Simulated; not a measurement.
# NiCl4SnCu2, r2SCAN with spin-orbit coupling: a self-consistent calculation at fixed positions

Program: an electronic-structure code (development build), plane waves with its own PAW datasets. The cell is a known structure type with other elements put in, at an estimated volume. It was generated, and needn't be a real material.

## Input

Lengths are in Å, energies in eV and positions fractional. Keys for the starting density, mixing and convergence are left out.

```yaml
crystal:
  lattice:
    - [0.0, 5.789719, 0.0]
    - [5.789719, 0.0, 0.0]
    - [2.89486, 2.89486, -5.779197]
  atoms:
    - { symbol: Ni, position: [0.0, 0.0, 0.0], spin: 2, spin_axis: [0.40874, 0.40874, -0.816] }
    - { symbol: Cl, position: [0.3702, 0.3702, 0.7384] }
    - { symbol: Cl, position: [0.6298, 0.1086, 0.2616] }
    - { symbol: Cl, position: [0.8914, 0.8914, 0.7384] }
    - { symbol: Cl, position: [0.1086, 0.6298, 0.2616] }
    - { symbol: Sn, position: [0.5, 0.5, 0.0] }
    - { symbol: Cu, position: [0.75, 0.25, 0.5], spin: 1, spin_axis: [0.40874, 0.40874, -0.816] }
    - { symbol: Cu, position: [0.25, 0.75, 0.5], spin: 1, spin_axis: [0.40874, 0.40874, -0.816] }
kpoints:
  mp_grid: { grid: [4, 4, 3], shift: [0.5, 0.5, 0.0] }
magnetization:
  noncollinear: true
  spin_orbit: true
scf:
  occupations: { method: fermi_dirac, width: 0.1485 }
hamiltonian:
  pseudopotentials: { kind: paw_fr }
  xc: r2scan
total_charge: 2
basis:
  ecutwfc: 500
```

## Result

- Free energy: -29478.5409 eV per cell, -3684.8176 eV per atom (its zero depends on the PAW datasets)
- Energy extrapolated to zero smearing: -29478.4019 eV per cell
- Valence electrons: 96
- k-points at the start of the run: 26
- Spin: spinor wavefunctions
- Total spin moment of the cell: about (0.7, 0.7, -1.4) μB

Electrons near each atom are the smooth valence density's integral over a sphere (radii in Å: Ni 1.38, Cl 1.28, Sn 1.40, Cu 1.40). The spheres may overlap, only waves up to 11 Å⁻¹ are summed, and the values aren't ionic charges. The spin moments are the program's own, under a smooth weight round each atom that overlaps its neighbours', so an atom can show some of a neighbour's spin and they needn't add up to the total.

| Atom | Electrons | Spin moment (x, y, z), μB |
|---|---|---|
| Ni 1 | 16.75 | 0.59, 0.59, -1.19 |
| Cl 2 | 6.20 | 0.01, 0.01, -0.03 |
| Cl 3 | 6.20 | 0.01, 0.01, -0.03 |
| Cl 4 | 6.21 | 0.01, 0.01, -0.02 |
| Cl 5 | 6.20 | 0.01, 0.01, -0.03 |
| Sn 6 | 11.91 | 0.00, 0.00, 0.00 |
| Cu 7 | 18.04 | 0.02, 0.02, -0.05 |
| Cu 8 | 18.04 | 0.02, 0.02, -0.05 |

Long-wave Fourier components of the smooth valence density, as its integral over the cell times exp(-iG·r), in electrons:

| h k l | d, Å | Re | Im |
|---|---|---|---|
| 0 0 1 | 5.779 | -8.71 | -0.01 |
| 0 1 1 | 5.177 | 5.86 | -0.02 |
| 1 0 1 | 5.177 | 5.86 | -0.02 |
| 0 1 0 | 5.177 | 5.86 | 0.00 |
| 1 0 0 | 5.177 | 5.86 | 0.00 |
| 1 -1 0 | 4.094 | -7.30 | 0.00 |
| 1 1 1 | 4.094 | -7.32 | -0.03 |
| 1 1 2 | 3.341 | 53.2 | -15.9 |
| 1 -1 1 | 3.341 | 53.2 | 15.9 |
| 1 -1 -1 | 3.341 | 53.2 | -15.9 |
| 1 1 0 | 3.341 | 53.2 | 15.9 |
| 0 1 2 | 3.208 | 4.48 | -0.02 |
| 1 0 2 | 3.208 | 4.48 | -0.02 |
| 0 1 -1 | 3.208 | 4.50 | 0.00 |

This state isn't known to be the ground state.
